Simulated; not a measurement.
# TiBa11Sn4O4, PBE: a self-consistent calculation at fixed positions

Program: an electronic-structure code (development build), plane waves with its own PAW datasets. The cell is a crystal's, with a point defect. It was generated, and needn't be a real material.

## Input

Lengths are in Å, energies in eV and positions fractional. Keys for the starting density, mixing and convergence are left out.

```yaml
crystal:
  lattice:
    - [11.065596, 0.107945, -0.171905]
    - [0.107945, 10.471889, -0.064093]
    - [-0.085952, -0.032047, 5.415625]
  atoms:
    - { symbol: Ti, position: [0.25121, 0.006625, 0.988849] }
    - { symbol: Ba, position: [0.243522, 0.494406, 0.979497] }
    - { symbol: Ba, position: [0.76049, 0.002919, 0.995135] }
    - { symbol: Ba, position: [0.753175, 0.494672, 0.008365] }
    - { symbol: Ba, position: [0.007828, 0.251776, 0.008189] }
    - { symbol: Ba, position: [0.992514, 0.747026, 0.022183] }
    - { symbol: Ba, position: [0.49219, 0.244761, 0.985222] }
    - { symbol: Ba, position: [0.516348, 0.741313, 0.999465] }
    - { symbol: Ba, position: [0.988246, 0.009736, 0.510684] }
    - { symbol: Ba, position: [0.991127, 0.497198, 0.488025] }
    - { symbol: Ba, position: [0.505412, 0.005051, 0.506372] }
    - { symbol: Ba, position: [0.502747, 0.498083, 0.512404] }
    - { symbol: Sn, position: [0.245926, 0.250454, 0.468967] }
    - { symbol: Sn, position: [0.243299, 0.756688, 0.482543] }
    - { symbol: Sn, position: [0.758001, 0.259124, 0.489917] }
    - { symbol: Sn, position: [0.749825, 0.749382, 0.520501] }
    - { symbol: O, position: [0.000808, 0.997555, 0.000242] }
    - { symbol: O, position: [0.011879, 0.501204, 0.96602] }
    - { symbol: O, position: [0.49364, 0.992315, 0.027392] }
    - { symbol: O, position: [0.499813, 0.507405, 0.023599] }
kpoints:
  mp_grid: { grid: [2, 2, 4], shift: [0.0, 0.0, 0.0] }
magnetization:
  spin_polarized: false
scf:
  occupations: { method: fermi_dirac }
  lower_state_search: "off"
hamiltonian:
  pseudopotentials: { kind: paw }
  xc: pbe
basis:
  ecutwfc: 420
```

## Result

- Free energy: -94325.3549 eV per cell, -4716.2677 eV per atom (its zero depends on the PAW datasets)
- Energy extrapolated to zero smearing: -94325.1637 eV per cell
- Valence electrons: 202
- k-points at the start of the run: 12
- Spin: not polarised

Electrons near each atom are the smooth valence density's integral over a sphere (radii in Å: Ti 1.40, Ba 1.40, Sn 1.40, O 0.95). The spheres may overlap, only waves up to 11 Å⁻¹ are summed, and the values aren't ionic charges.

| Atom | Electrons |
|---|---|
| Ti 1 | 10.32 |
| Ba 2 | 7.41 |
| Ba 3 | 7.41 |
| Ba 4 | 7.41 |
| Ba 5 | 7.44 |
| Ba 6 | 7.43 |
| Ba 7 | 7.41 |
| Ba 8 | 7.44 |
| Ba 9 | 7.41 |
| Ba 10 | 7.43 |
| Ba 11 | 7.40 |
| Ba 12 | 7.41 |
| Sn 13 | 12.19 |
| Sn 14 | 12.14 |
| Sn 15 | 12.25 |
| Sn 16 | 12.25 |
| O 17 | 5.58 |
| O 18 | 5.63 |
| O 19 | 5.56 |
| O 20 | 5.61 |

Long-wave Fourier components of the smooth valence density, as its integral over the cell times exp(-iG·r), in electrons:

| h k l | d, Å | Re | Im |
|---|---|---|---|
| 1 0 0 | 11.060 | 2.63 | -0.98 |
| 0 1 0 | 10.470 | 1.67 | -1.63 |
| 1 1 0 | 7.679 | -2.45 | -4.79 |
| 1 -1 0 | 7.529 | 2.21 | -2.50 |
| 2 0 0 | 5.530 | -0.41 | 0.22 |
| 0 0 1 | 5.413 | 5.87 | -1.89 |
| 0 2 0 | 5.235 | 5.66 | 0.12 |
| 2 1 0 | 4.930 | -1.04 | 3.20 |
| 1 0 -1 | 4.923 | 1.88 | -5.19 |
| 2 -1 0 | 4.850 | -5.61 | 1.72 |
| 0 1 -1 | 4.832 | 5.18 | 0.62 |
| 1 0 1 | 4.803 | -3.02 | -4.70 |
| 0 1 1 | 4.786 | 1.49 | 0.14 |
| 1 2 0 | 4.768 | -1.31 | -2.29 |

This state isn't known to be the ground state.
